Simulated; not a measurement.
# Li2Mn4O8, r2SCAN: a self-consistent calculation at fixed positions

Program: an electronic-structure code (development build), plane waves with its own PAW datasets. The cell matches entry 1514042 of the Crystallography Open Database, at 1.039 times its volume per atom.

## Input

Lengths are in Å, energies in eV and positions fractional. Keys for the starting density, mixing and convergence are left out.

```yaml
crystal:
  lattice:
    - [0.0, 4.175569, 4.175569]
    - [4.175569, 0.0, 4.175569]
    - [4.175569, 4.175569, 0.0]
  atoms:
    - { symbol: Li, position: [0.125, 0.125, 0.125] }
    - { symbol: Li, position: [0.875, 0.875, 0.875] }
    - { symbol: Mn, position: [0.5, 0.5, 0.5] }
    - { symbol: Mn, position: [0.0, 0.5, 0.5] }
    - { symbol: Mn, position: [0.5, 0.5, 0.0] }
    - { symbol: Mn, position: [0.5, 0.0, 0.5] }
    - { symbol: O, position: [0.26345, 0.26345, 0.26345] }
    - { symbol: O, position: [0.29035, 0.73655, 0.73655] }
    - { symbol: O, position: [0.26345, 0.26345, 0.70965] }
    - { symbol: O, position: [0.73655, 0.29035, 0.73655] }
    - { symbol: O, position: [0.70965, 0.26345, 0.26345] }
    - { symbol: O, position: [0.73655, 0.73655, 0.73655] }
    - { symbol: O, position: [0.26345, 0.70965, 0.26345] }
    - { symbol: O, position: [0.73655, 0.73655, 0.29035] }
kpoints:
  mp_grid: { grid: [4, 4, 4], shift: [0.0, 0.0, 0.0] }
magnetization:
  spin_polarized: false
scf:
  occupations: { method: fermi_dirac }
  lower_state_search: "off"
hamiltonian:
  pseudopotentials: { kind: paw }
  xc: r2scan
basis:
  ecutwfc: 500
```

## Result

- Free energy: -20575.8104 eV per cell, -1469.7007 eV per atom (its zero depends on the PAW datasets)
- Energy extrapolated to zero smearing: -20575.3794 eV per cell
- Valence electrons: 114
- k-points at the start of the run: 8
- Spin: not polarised

Electrons near each atom are the smooth valence density's integral over a sphere (radii in Å: Li 1.40, Mn 1.40, O 0.95). The spheres may overlap, only waves up to 11 Å⁻¹ are summed, and the values aren't ionic charges.

| Atom | Electrons |
|---|---|
| Li 1 | 3.30 |
| Li 2 | 3.30 |
| Mn 3 | 15.22 |
| Mn 4 | 15.22 |
| Mn 5 | 15.22 |
| Mn 6 | 15.22 |
| O 7 | 5.69 |
| O 8 | 5.69 |
| O 9 | 5.69 |
| O 10 | 5.69 |
| O 11 | 5.69 |
| O 12 | 5.69 |
| O 13 | 5.69 |
| O 14 | 5.69 |

Long-wave Fourier components of the smooth valence density, as its integral over the cell times exp(-iG·r), in electrons:

| h k l | d, Å | Re | Im |
|---|---|---|---|
| 0 0 1 | 4.822 | -27.3 | 0.00 |
| 0 1 0 | 4.822 | -27.3 | 0.00 |
| 1 0 0 | 4.822 | -27.3 | 0.00 |
| 1 1 1 | 4.822 | 27.3 | 0.00 |
| 0 1 -1 | 2.953 | 4.72 | 0.00 |
| 1 0 -1 | 2.953 | 4.72 | 0.00 |
| 1 1 2 | 2.953 | -4.72 | 0.00 |
| 1 2 1 | 2.953 | -4.72 | 0.00 |
| 1 -1 0 | 2.953 | 4.72 | 0.00 |
| 2 1 1 | 2.953 | -4.72 | 0.00 |
| 0 1 2 | 2.518 | -19.3 | 0.00 |
| 0 2 1 | 2.518 | -19.3 | 0.00 |
| 1 0 2 | 2.518 | -19.3 | 0.00 |
| 1 1 -1 | 2.518 | 19.3 | 0.00 |

This state isn't known to be the ground state.
